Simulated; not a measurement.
# Ba4As2, a composed functional: a self-consistent calculation at fixed positions

Program: an electronic-structure code (development build), plane waves with its own PAW datasets. The cell matches entry 9008352 of the Crystallography Open Database, at 0.972 times its volume per atom.

## Input

Lengths are in Å, energies in eV and positions fractional. Keys for the starting density, mixing and convergence are left out.

```yaml
crystal:
  lattice:
    - [0.0, 5.080982, 0.0]
    - [5.080982, 0.0, 0.0]
    - [2.540491, 2.540491, -8.597061]
  atoms:
    - { symbol: Ba, position: [0.5, 0.0, 0.0] }
    - { symbol: Ba, position: [0.0, 0.5, 0.0] }
    - { symbol: Ba, position: [0.325, 0.325, 0.35] }
    - { symbol: Ba, position: [0.675, 0.675, 0.65] }
    - { symbol: As, position: [0.136, 0.136, 0.728] }
    - { symbol: As, position: [0.864, 0.864, 0.272] }
kpoints:
  mp_grid: { grid: [2, 2, 1], shift: [0, 0, 0] }
magnetization:
  spin_polarized: false
scf:
  occupations: { method: fermi_dirac }
hamiltonian:
  pseudopotentials: { kind: paw }
  xc: { exchange: pbesol, correlation: pbesol, exx: { coeff: 0.174 } }
basis:
  ecutwfc: 420
```

## Result

The hybrid ran on the mesh above. Its free energy and density were then corrected to a 4×4×2 mesh, by adding the change that a PBEsol run showed between the two meshes.

- Free energy: -33178.9295 eV per cell, -5529.8216 eV per atom (its zero depends on the PAW datasets)
- Valence electrons: 70
- k-points at the start of the run: 3
- Spin: not polarised

Electrons near each atom are the smooth valence density's integral over a sphere (radii in Å: Ba 1.40, As 1.40). The spheres may overlap, only waves up to 11 Å⁻¹ are summed, and the values aren't ionic charges.

| Atom | Electrons |
|---|---|
| Ba 1 | 7.42 |
| Ba 2 | 7.42 |
| Ba 3 | 7.35 |
| Ba 4 | 7.35 |
| As 5 | 14.00 |
| As 6 | 14.00 |

Long-wave Fourier components of the smooth valence density, as its integral over the cell times exp(-iG·r), in electrons:

| h k l | d, Å | Re | Im |
|---|---|---|---|
| 0 0 1 | 8.597 | 3.22 | 0.00 |
| 0 1 0 | 4.873 | 11.1 | 0.00 |
| 0 1 1 | 4.873 | 11.1 | 0.00 |
| 1 0 0 | 4.873 | 11.1 | 0.00 |
| 1 0 1 | 4.873 | 11.1 | 0.00 |
| 0 0 2 | 4.298 | -15.9 | 0.00 |
| 0 1 2 | 3.802 | -10.1 | 0.00 |
| 0 1 -1 | 3.802 | -10.1 | 0.00 |
| 1 0 2 | 3.802 | -10.1 | 0.00 |
| 1 0 -1 | 3.802 | -10.1 | 0.00 |
| 1 1 1 | 3.593 | 22.8 | 0.00 |
| 1 -1 0 | 3.593 | 22.9 | 0.00 |
| 1 1 0 | 3.315 | -15.6 | 0.00 |
| 1 1 2 | 3.315 | -15.6 | 0.00 |

This state isn't known to be the ground state.
